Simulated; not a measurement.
# CeGe2Cr2P, PBE with spin-orbit coupling: a self-consistent calculation at fixed positions

Program: an electronic-structure code (development build), plane waves with its own PAW datasets. The cell is a known structure type with other elements put in, then strained and with its atoms displaced. It was generated, and needn't be a real material.

## Input

Lengths are in Å, energies in eV and positions fractional. Keys for the starting density, mixing and convergence are left out.

```yaml
crystal:
  lattice:
    - [4.112892, 0.055043, 0.007301]
    - [0.055043, 4.263896, -0.015235]
    - [0.009616, -0.020067, 5.552856]
  atoms:
    - { symbol: Ce, position: [0.002792, 0.976842, 0.011903], spin: 1, spin_axis: [0.00173, -0.00361, 0.99999] }
    - { symbol: Ge, position: [0.496239, 0.48757, 0.232003] }
    - { symbol: Ge, position: [0.487669, 0.498933, 0.771624] }
    - { symbol: Cr, position: [0.018288, 0.487231, 0.506124], spin: 3, spin_axis: [0.00173, -0.00361, 0.99999] }
    - { symbol: Cr, position: [0.487785, 0.004386, 0.515252], spin: 3, spin_axis: [0.00173, -0.00361, 0.99999] }
    - { symbol: P, position: [0.004674, 0.998644, 0.507773] }
kpoints:
  mp_grid: { grid: [5, 4, 3], shift: [0.5, 0.0, 0.0] }
magnetization:
  noncollinear: true
  spin_orbit: true
scf:
  occupations: { method: fermi_dirac }
hamiltonian:
  pseudopotentials: { kind: paw_fr }
  xc: pbe
basis:
  ecutwfc: 420
```

## Result

- Free energy: -22685.0254 eV per cell, -3780.8376 eV per atom (its zero depends on the PAW datasets)
- Energy extrapolated to zero smearing: -22684.8943 eV per cell
- Valence electrons: 73
- k-points at the start of the run: 60
- Spin: spinor wavefunctions, with every site's spin moment under 0.01 μB

Electrons near each atom are the smooth valence density's integral over a sphere (radii in Å: Ce 1.40, Ge 1.40, Cr 1.40, P 1.39). The spheres may overlap, only waves up to 11 Å⁻¹ are summed, and the values aren't ionic charges.

| Atom | Electrons |
|---|---|
| Ce 1 | 9.41 |
| Ge 2 | 13.13 |
| Ge 3 | 13.18 |
| Cr 4 | 14.09 |
| Cr 5 | 14.23 |
| P 6 | 5.95 |

Long-wave Fourier components of the smooth valence density, as its integral over the cell times exp(-iG·r), in electrons:

| h k l | d, Å | Re | Im |
|---|---|---|---|
| 0 0 1 | 5.553 | -16.4 | 1.14 |
| 0 1 0 | 4.263 | -12.5 | -1.12 |
| 1 0 0 | 4.112 | -12.6 | -3.53 |
| 0 1 -1 | 3.393 | 1.21 | 1.52 |
| 0 1 1 | 3.369 | -0.04 | 2.09 |
| 1 0 1 | 3.310 | 1.24 | 0.97 |
| 1 0 -1 | 3.299 | -0.10 | 2.61 |
| 1 1 0 | 2.999 | 6.69 | 2.19 |
| 1 -1 0 | 2.921 | 6.64 | 0.22 |
| 0 0 2 | 2.776 | 5.07 | -2.72 |
| 1 1 -1 | 2.642 | 21.3 | 2.18 |
| 1 1 1 | 2.636 | 21.7 | -0.55 |
| 1 -1 1 | 2.593 | 19.8 | -2.58 |
| 1 -1 -1 | 2.577 | 21.9 | 0.12 |

This state isn't known to be the ground state. An open f shell has many self-consistent states, and a run often ends in a higher one.
